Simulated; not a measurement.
# UN, PBEsol +U with spin-orbit coupling: a self-consistent calculation at fixed positions

Program: an electronic-structure code (development build), plane waves with its own PAW datasets. The cell is a known structure type with other elements put in, at an estimated volume. It was generated, and needn't be a real material.

## Input

Lengths are in Å, energies in eV and positions fractional. Keys for the starting density, mixing and convergence are left out.

```yaml
crystal:
  lattice:
    - [0.0, 2.4755583, 2.4755583]
    - [2.4755583, 0.0, 2.4755583]
    - [2.4755583, 2.4755583, 0.0]
  atoms:
    - { symbol: U, position: [0.017635516, 0.046031831, 0.003687718] }
    - { symbol: "N", position: [0.525094507, 0.476467596, 0.496352058] }
kpoints:
  mp_grid: { grid: [6, 6, 6], shift: [0.0, 0.0, 0.0] }
magnetization:
  noncollinear: true
  spin_orbit: true
scf:
  occupations: { method: fermi_dirac, width: 0.0368 }
hamiltonian:
  pseudopotentials: { kind: paw_fr }
  xc: pbesol
  hubbard:
    projectors: all-electron-ortho-atomic
    sites: [{ species: U, l: f, u_eff: 6.84 }]
basis:
  ecutwfc: 420
```

## Result

- Free energy: -14366.5185 eV per cell, -7183.2592 eV per atom (its zero depends on the PAW datasets)
- Energy extrapolated to zero smearing: -14366.5175 eV per cell
- Valence electrons: 19
- k-points at the start of the run: 112
- Spin: spinor wavefunctions, with every site's spin moment under 0.01 μB

Electrons near each atom are the smooth valence density's integral over a sphere (radii in Å: U 1.40, N 1.02). The spheres may overlap, only waves up to 11 Å⁻¹ are summed, and the values aren't ionic charges.

| Atom | Electrons |
|---|---|
| U 1 | 11.00 |
| N 2 | 4.96 |

Eigenvalues of the Hubbard occupation matrices (spin and orbital together):

- U 1 5f: 0.02 0.02 0.02 0.02 0.03 0.03 0.05 0.05 0.06 0.06 0.06 0.06 0.98 0.98

Long-wave Fourier components of the smooth valence density, as the integral over the cell of the density times exp(-iG·r), in electrons:

| h k l | d, Å | Re | Im |
|---|---|---|---|
| 1 1 1 | 2.858 | 1.23 | -2.10 |
| 0 0 1 | 2.858 | 1.67 | -0.19 |
| 0 1 0 | 2.858 | 1.50 | -1.92 |
| 1 0 0 | 2.858 | 1.68 | -0.03 |
| 0 1 1 | 2.476 | 6.33 | -0.64 |
| 1 0 1 | 2.476 | 6.50 | -0.88 |
| 1 1 0 | 2.476 | 6.26 | -1.46 |
| 1 1 2 | 1.750 | 2.54 | -0.40 |
| 1 -1 0 | 1.750 | 2.56 | -0.29 |
| 1 2 1 | 1.750 | 2.36 | -0.43 |
| 2 1 1 | 1.750 | 2.49 | -0.77 |
| 0 1 -1 | 1.750 | 2.60 | -0.08 |
| 1 0 -1 | 1.750 | 2.61 | -0.38 |
| 0 2 1 | 1.493 | -0.72 | -0.47 |

A later search on this cell and these settings reached a state 223 meV per atom lower, so the state above isn't the ground state. An open f shell has many self-consistent states, and a run often ends in a higher one.
